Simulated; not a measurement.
# Ge2Mn6C2, a composed functional: a self-consistent calculation at fixed positions

Program: an electronic-structure code (development build), plane waves with its own PAW datasets. The cell is strained, with displaced atoms. It was generated, and needn't be a real material.

## Input

Lengths are in Å, energies in eV and positions fractional. Keys for the starting density, mixing and convergence are left out.

```yaml
crystal:
  lattice:
    - [0.166514, 5.430867, -0.007619]
    - [5.404984, 0.166514, -0.022424]
    - [2.802563, 2.804403, -4.076024]
  atoms:
    - { symbol: Ge, position: [0.733289, 0.256822, 0.498271] }
    - { symbol: Ge, position: [0.247776, 0.735525, 0.511261] }
    - { symbol: Mn, position: [0.708846, 0.21029, 0.990213] }
    - { symbol: Mn, position: [0.215697, 0.289043, 0.999132] }
    - { symbol: Mn, position: [0.311705, 0.795865, 0.010834] }
    - { symbol: Mn, position: [0.800412, 0.701063, 0.006017] }
    - { symbol: C, position: [0.99873, 0.995491, 0.994857] }
    - { symbol: C, position: [0.484647, 0.518112, 0.996635] }
    - { symbol: Mn, position: [0.269264, 0.241838, 0.49867] }
    - { symbol: Mn, position: [0.74232, 0.769777, 0.500031] }
kpoints:
  mp_grid: { grid: [2, 2, 3], shift: [0, 0, 0] }
magnetization:
  spin_polarized: false
scf:
  occupations: { method: fermi_dirac }
hamiltonian:
  pseudopotentials: { kind: paw }
  xc:
    exchange: pbe
    correlation: pbe
    exx: [{ coeff: 0.2, omega: 1.099 }, { coeff: 0.101 }]
total_charge: -1
basis:
  ecutwfc: 420
```

## Result

The hybrid ran on the mesh above. Its free energy and density were then corrected to a 4×4×5 mesh, by adding the change that a PBE run showed between the two meshes.

- Free energy: -32458.6787 eV per cell, -3245.8679 eV per atom (its zero depends on the PAW datasets)
- Valence electrons: 127
- k-points at the start of the run: 8
- Spin: not polarised

Electrons near each atom are the smooth valence density's integral over a sphere (radii in Å: Ge 1.40, Mn 1.40, C 1.06). The spheres may overlap, only waves up to 11 Å⁻¹ are summed, and the values aren't ionic charges.

| Atom | Electrons |
|---|---|
| Ge 1 | 13.16 |
| Ge 2 | 13.12 |
| Mn 3 | 15.16 |
| Mn 4 | 15.06 |
| Mn 5 | 15.53 |
| Mn 6 | 15.11 |
| C 7 | 4.16 |
| C 8 | 4.29 |
| Mn 9 | 14.96 |
| Mn 10 | 14.93 |

Long-wave Fourier components of the smooth valence density, as its integral over the cell times exp(-iG·r), in electrons:

| h k l | d, Å | Re | Im |
|---|---|---|---|
| 1 0 1 | 4.515 | 1.67 | -0.08 |
| 0 1 1 | 4.512 | 0.20 | 0.29 |
| 1 0 0 | 4.505 | -4.56 | -0.08 |
| 0 1 0 | 4.478 | 0.49 | -0.01 |
| 0 0 1 | 4.061 | 7.82 | 0.25 |
| 1 1 1 | 3.949 | 2.67 | -3.44 |
| 1 -1 0 | 3.713 | 3.82 | -0.78 |
| 1 1 2 | 2.842 | -2.15 | 1.73 |
| 1 1 0 | 2.820 | -0.58 | 2.08 |
| 1 -1 -1 | 2.746 | 0.40 | 1.31 |
| 1 -1 1 | 2.735 | -0.16 | -0.09 |
| 2 0 1 | 2.712 | 10.1 | 4.79 |
| 0 2 1 | 2.699 | 8.35 | -1.36 |
| 0 1 2 | 2.428 | 4.80 | 0.07 |

This state isn't known to be the ground state.
